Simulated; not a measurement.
# PbO5ZrTeGd2, PBE +U: a self-consistent calculation at fixed positions

Program: an electronic-structure code (development build), plane waves with its own PAW datasets. The cell is a stack of two films. It was generated, and needn't be a real material.

## Input

Lengths are in Å, energies in eV and positions fractional. Keys for the starting density, mixing and convergence are left out.

```yaml
crystal:
  lattice:
    - [3.997247, 0.00232, 0.072376]
    - [-0.00233, -4.110161, -0.084101]
    - [0.197438, 0.228484, 11.020454]
  atoms:
    - { symbol: Pb, position: [0.833175, 0.465835, 0.099519] }
    - { symbol: O, position: [0.313153, 0.457434, 0.301081] }
    - { symbol: O, position: [0.322425, 0.937899, 0.088994] }
    - { symbol: O, position: [0.796647, 0.952562, 0.2949] }
    - { symbol: Zr, position: [0.284293, 0.970471, 0.287255] }
    - { symbol: O, position: [0.789823, 0.497586, 0.487757] }
    - { symbol: O, position: [0.191374, 0.993664, 0.487217] }
    - { symbol: Te, position: [0.246307, 0.529033, 0.768256] }
    - { symbol: Gd, position: [0.763437, 0.986107, 0.945664], spin: 7.0 }
    - { symbol: Gd, position: [0.773118, 0.984808, 0.586682], spin: 7.0 }
kpoints:
  mp_grid: { grid: [5, 5, 2], shift: [0.5, 0.5, 0.0] }
magnetization:
  spin_polarized: true
scf:
  occupations: { method: fermi_dirac, width: 0.0201 }
hamiltonian:
  pseudopotentials: { kind: paw }
  xc: pbe
  hubbard:
    projectors: all-electron-ortho-atomic
    sites:
      - { species: Gd, l: f, u_eff: 2.52 }
      - { species: O, l: p, u_eff: 2.0 }
total_charge: 1
basis:
  ecutwfc: 420
```

## Result

- Free energy: -44581.6534 eV per cell, -4458.1653 eV per atom (its zero depends on the PAW datasets)
- Energy extrapolated to zero smearing: -44581.6520 eV per cell
- Valence electrons: 107
- k-points at the start of the run: 26
- Spin: collinear
- Total spin moment of the cell: about 12.9 μB

Electrons near each atom are the smooth valence density's integral over a sphere (radii in Å: Pb 1.40, O 0.95, Zr 1.40, Te 1.40, Gd 1.40). The spheres may overlap, only waves up to 11 Å⁻¹ are summed, and the values aren't ionic charges. The spin moments are the program's own, from other spheres that don't overlap.

| Atom | Electrons | Spin moment, μB |
|---|---|---|
| Pb 1 | 11.92 | 0.03 |
| O 2 | 5.64 | -0.03 |
| O 3 | 5.60 | -0.02 |
| O 4 | 5.71 | -0.01 |
| Zr 5 | 10.45 | 0.00 |
| O 6 | 5.37 | -0.91 |
| O 7 | 5.67 | -0.29 |
| Te 8 | 14.04 | -0.09 |
| Gd 9 | 15.75 | 6.89 |
| Gd 10 | 15.89 | 6.63 |

Long-wave Fourier components of the smooth valence density, as its integral over the cell times exp(-iG·r), in electrons:

| h k l | d, Å | Re | Im |
|---|---|---|---|
| 0 0 1 | 11.008 | 0.88 | -4.32 |
| 0 0 2 | 5.504 | 4.73 | -3.89 |
| 0 1 0 | 4.107 | 17.1 | 6.14 |
| 1 0 0 | 3.995 | 6.65 | 10.0 |
| 0 1 -1 | 3.901 | -3.41 | 4.83 |
| 1 0 1 | 3.800 | -5.03 | 5.80 |
| 0 1 1 | 3.797 | -6.66 | -4.95 |
| 1 0 -1 | 3.713 | 2.45 | 2.11 |
| 0 0 3 | 3.669 | 3.01 | 8.04 |
| 0 1 -2 | 3.359 | 18.1 | -2.28 |
| 1 0 2 | 3.290 | 17.0 | 26.2 |
| 0 1 2 | 3.229 | 16.3 | -0.71 |
| 1 0 -2 | 3.179 | -4.71 | 31.6 |
| 1 -1 0 | 2.864 | -2.55 | 13.8 |

This state isn't known to be the ground state.
